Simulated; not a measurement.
# Re2Ge2Ce2, PBE: a self-consistent calculation at fixed positions

Program: an electronic-structure code (development build), plane waves with its own PAW datasets. The cell is a known structure type with other elements put in, then strained and with its atoms displaced. It was generated, and needn't be a real material.

## Input

Lengths are in Å, energies in eV and positions fractional. Keys for the starting density, mixing and convergence are left out.

```yaml
crystal:
  lattice:
    - [4.444453, 0.089907, -0.010979]
    - [-2.144365, 3.764124, 0.036048]
    - [-0.020203, 0.064932, 7.88432]
  atoms:
    - { symbol: Re, position: [0.339715, 0.683177, 0.250166] }
    - { symbol: Re, position: [0.679048, 0.342931, 0.742716] }
    - { symbol: Ge, position: [0.332228, 0.661251, 0.746453] }
    - { symbol: Ge, position: [0.659904, 0.328001, 0.252105] }
    - { symbol: Ce, position: [0.991627, 0.975026, 0.992807] }
    - { symbol: Ce, position: [0.029902, 0.027603, 0.491288] }
kpoints:
  mp_grid: { grid: [5, 5, 3], shift: [0.0, 0.5, 0.5] }
magnetization:
  spin_polarized: false
scf:
  occupations: { method: fermi_dirac }
  lower_state_search: "off"
hamiltonian:
  pseudopotentials: { kind: paw }
  xc: pbe
basis:
  ecutwfc: 420
```

## Result

- Free energy: -43478.0354 eV per cell, -7246.3392 eV per atom (its zero depends on the PAW datasets)
- Energy extrapolated to zero smearing: -43477.8834 eV per cell
- Valence electrons: 82
- k-points at the start of the run: 38
- Spin: not polarised

Electrons near each atom are the smooth valence density's integral over a sphere (radii in Å: Re 1.40, Ge 1.40, Ce 1.40). The spheres may overlap, only waves up to 11 Å⁻¹ are summed, and the values aren't ionic charges.

| Atom | Electrons |
|---|---|
| Re 1 | 13.64 |
| Re 2 | 13.62 |
| Ge 3 | 13.21 |
| Ge 4 | 13.23 |
| Ce 5 | 9.35 |
| Ce 6 | 9.38 |

Long-wave Fourier components of the smooth valence density, as its integral over the cell times exp(-iG·r), in electrons:

| h k l | d, Å | Re | Im |
|---|---|---|---|
| 0 0 1 | 7.883 | -1.11 | -0.12 |
| 0 0 2 | 3.942 | -29.9 | 0.22 |
| 1 0 0 | 3.906 | -8.37 | -0.57 |
| 0 1 0 | 3.806 | -8.08 | 0.36 |
| 1 -1 0 | 3.770 | -8.76 | -0.92 |
| 1 0 1 | 3.505 | 1.66 | 2.51 |
| 1 0 -1 | 3.495 | -0.73 | -0.30 |
| 0 1 1 | 3.450 | -1.18 | 0.11 |
| 1 -1 -1 | 3.418 | 2.66 | -0.73 |
| 0 1 -1 | 3.406 | 2.13 | 4.13 |
| 1 -1 1 | 3.384 | -1.98 | 0.26 |
| 1 0 2 | 2.780 | 24.7 | 0.43 |
| 1 0 -2 | 2.770 | 24.3 | -1.82 |
| 0 1 2 | 2.761 | 24.0 | 0.88 |

This state isn't known to be the ground state.
